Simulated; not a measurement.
# Cu2V2O4, PBE +U: a self-consistent calculation at fixed positions

Program: an electronic-structure code (development build), plane waves with its own PAW datasets. The cell is a known structure type with other elements put in, at an estimated volume. It was generated, and needn't be a real material.

## Input

Lengths are in Å, energies in eV and positions fractional. Keys for the starting density, mixing and convergence are left out.

```yaml
crystal:
  lattice:
    - [2.8440089, 0.0, 0.0]
    - [-1.42200394, 2.46298852, 0.0]
    - [0.0, 0.0, 11.37270633]
  atoms:
    - { symbol: Cu, position: [0.3333, 0.6667, 0.25], spin: 1.0 }
    - { symbol: Cu, position: [0.6666, 0.3333, 0.75], spin: 1.0 }
    - { symbol: V, position: [0.0, 0.0, 0.0], spin: 2.0 }
    - { symbol: V, position: [0.0, 0.0, 0.5], spin: -2.0 }
    - { symbol: O, position: [0.3333, 0.6667, 0.0843] }
    - { symbol: O, position: [0.6666, 0.3333, 0.5843] }
    - { symbol: O, position: [0.3333, 0.6667, 0.4157] }
    - { symbol: O, position: [0.6667, 0.3334, 0.9157] }
kpoints:
  mp_grid: { grid: [7, 7, 2], shift: [0.0, 0.0, 0.5] }
magnetization:
  spin_polarized: true
scf:
  occupations: { method: gaussian, width: 0.0222 }
hamiltonian:
  pseudopotentials: { kind: paw }
  xc: pbe
  hubbard:
    projectors: atomic
    sites:
      - { species: Cu, l: d, u_eff: 1.0 }
      - { species: V, l: d, u_eff: 1.87 }
basis:
  ecutwfc: 420
```

## Result

- Free energy: -21342.1910 eV per cell, -2667.7739 eV per atom (its zero depends on the PAW datasets)
- Energy extrapolated to zero smearing: -21342.1907 eV per cell
- Valence electrons: 88
- k-points at the start of the run: 49
- Spin: collinear
- Total spin moment of the cell: about 0.0 μB

Electrons near each atom are the smooth valence density's integral over a sphere (radii in Å: Cu 1.40, V 1.40, O 0.95). The spheres may overlap, only waves up to 11 Å⁻¹ are summed, and the values aren't ionic charges. The spin moments are the program's own, from other spheres that don't overlap.

| Atom | Electrons | Spin moment, μB |
|---|---|---|
| Cu 1 | 18.83 | 0.00 |
| Cu 2 | 18.83 | 0.00 |
| V 3 | 13.92 | 1.36 |
| V 4 | 13.92 | -1.36 |
| O 5 | 5.88 | -0.02 |
| O 6 | 5.88 | 0.02 |
| O 7 | 5.88 | 0.02 |
| O 8 | 5.88 | -0.02 |

Long-wave Fourier components of the smooth valence density, as its integral over the cell times exp(-iG·r), in electrons:

| h k l | d, Å | Re | Im |
|---|---|---|---|
| 0 0 2 | 5.686 | -1.69 | 0.00 |
| 0 0 4 | 2.843 | 35.5 | 0.00 |
| 0 1 0 | 2.463 | -6.50 | 0.00 |
| 1 0 0 | 2.463 | -6.51 | -0.01 |
| 1 -1 0 | 2.463 | -6.56 | -0.01 |
| 0 1 1 | 2.407 | 29.0 | 0.00 |
| 0 1 -1 | 2.407 | -29.0 | 0.00 |
| 1 0 1 | 2.407 | -29.0 | -0.01 |
| 1 0 -1 | 2.407 | 29.0 | 0.01 |
| 1 -1 1 | 2.407 | 29.0 | 0.01 |
| 1 -1 -1 | 2.407 | -29.0 | -0.01 |
| 0 1 2 | 2.260 | 22.1 | 0.00 |
| 0 1 -2 | 2.260 | 22.2 | 0.00 |
| 1 0 2 | 2.260 | 22.1 | 0.01 |

This state isn't known to be the ground state.
